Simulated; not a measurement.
# Ca2Cr2O8, r2SCAN: a self-consistent calculation at fixed positions

Program: an electronic-structure code (development build), plane waves with its own PAW datasets. The cell is a known structure type with other elements put in, at an estimated volume. It was generated, and needn't be a real material.

## Input

Lengths are in Å, energies in eV and positions fractional. Keys for the starting density, mixing and convergence are left out.

```yaml
crystal:
  lattice:
    - [0.0, 5.093145, 0.0]
    - [5.093145, 0.0, 0.0]
    - [2.546573, 2.546573, -5.571541]
  atoms:
    - { symbol: Ca, position: [0.875, 0.625, 0.75] }
    - { symbol: Ca, position: [0.125, 0.375, 0.25] }
    - { symbol: Cr, position: [0.375, 0.125, 0.75] }
    - { symbol: Cr, position: [0.625, 0.875, 0.25] }
    - { symbol: O, position: [0.70276, 0.35746, 0.5812] }
    - { symbol: O, position: [0.85746, 0.71604, 0.0812] }
    - { symbol: O, position: [0.21604, 0.06134, 0.5812] }
    - { symbol: O, position: [0.56134, 0.20276, 0.0812] }
    - { symbol: O, position: [0.29724, 0.64254, 0.4188] }
    - { symbol: O, position: [0.14254, 0.28396, 0.9188] }
    - { symbol: O, position: [0.78396, 0.93866, 0.4188] }
    - { symbol: O, position: [0.43866, 0.79724, 0.9188] }
kpoints:
  mp_grid: { grid: [4, 4, 3], shift: [0.0, 0.0, 0.5] }
magnetization:
  spin_polarized: false
scf:
  occupations: { method: fermi_dirac }
  lower_state_search: "off"
hamiltonian:
  pseudopotentials: { kind: paw }
  xc: r2scan
basis:
  ecutwfc: 500
```

## Result

- Free energy: -14965.3820 eV per cell, -1247.1152 eV per atom (its zero depends on the PAW datasets)
- Energy extrapolated to zero smearing: -14965.3819 eV per cell
- Valence electrons: 96
- k-points at the start of the run: 26
- Spin: not polarised

Electrons near each atom are the smooth valence density's integral over a sphere (radii in Å: Ca 1.40, Cr 1.40, O 0.95). The spheres may overlap, only waves up to 11 Å⁻¹ are summed, and the values aren't ionic charges.

| Atom | Electrons |
|---|---|
| Ca 1 | 8.54 |
| Ca 2 | 8.54 |
| Cr 3 | 15.56 |
| Cr 4 | 15.56 |
| O 5 | 5.67 |
| O 6 | 5.67 |
| O 7 | 5.67 |
| O 8 | 5.67 |
| O 9 | 5.67 |
| O 10 | 5.67 |
| O 11 | 5.67 |
| O 12 | 5.67 |

Long-wave Fourier components of the smooth valence density, as the integral over the cell of the density times exp(-iG·r), in electrons:

| h k l | d, Å | Re | Im |
|---|---|---|---|
| 0 1 0 | 4.632 | 9.57 | 0.00 |
| 0 1 1 | 4.632 | 9.57 | 0.00 |
| 1 0 0 | 4.632 | -9.57 | 0.00 |
| 1 0 1 | 4.632 | 9.57 | 0.00 |
| 1 1 0 | 3.025 | -30.0 | 0.00 |
| 1 1 2 | 3.025 | 30.0 | 0.00 |
| 1 -1 1 | 3.025 | 30.0 | 0.00 |
| 1 -1 -1 | 3.025 | -30.0 | 0.00 |
| 0 1 2 | 3.001 | -11.8 | 0.00 |
| 0 1 -1 | 3.001 | -11.8 | 0.00 |
| 1 0 2 | 3.001 | 11.8 | 0.00 |
| 1 0 -1 | 3.001 | -11.8 | 0.00 |
| 0 0 2 | 2.786 | -10.2 | 0.00 |
| 0 2 1 | 2.547 | 5.72 | 0.00 |

This state isn't known to be the ground state. Spin polarisation was switched off, and a magnetic state may lie much lower.
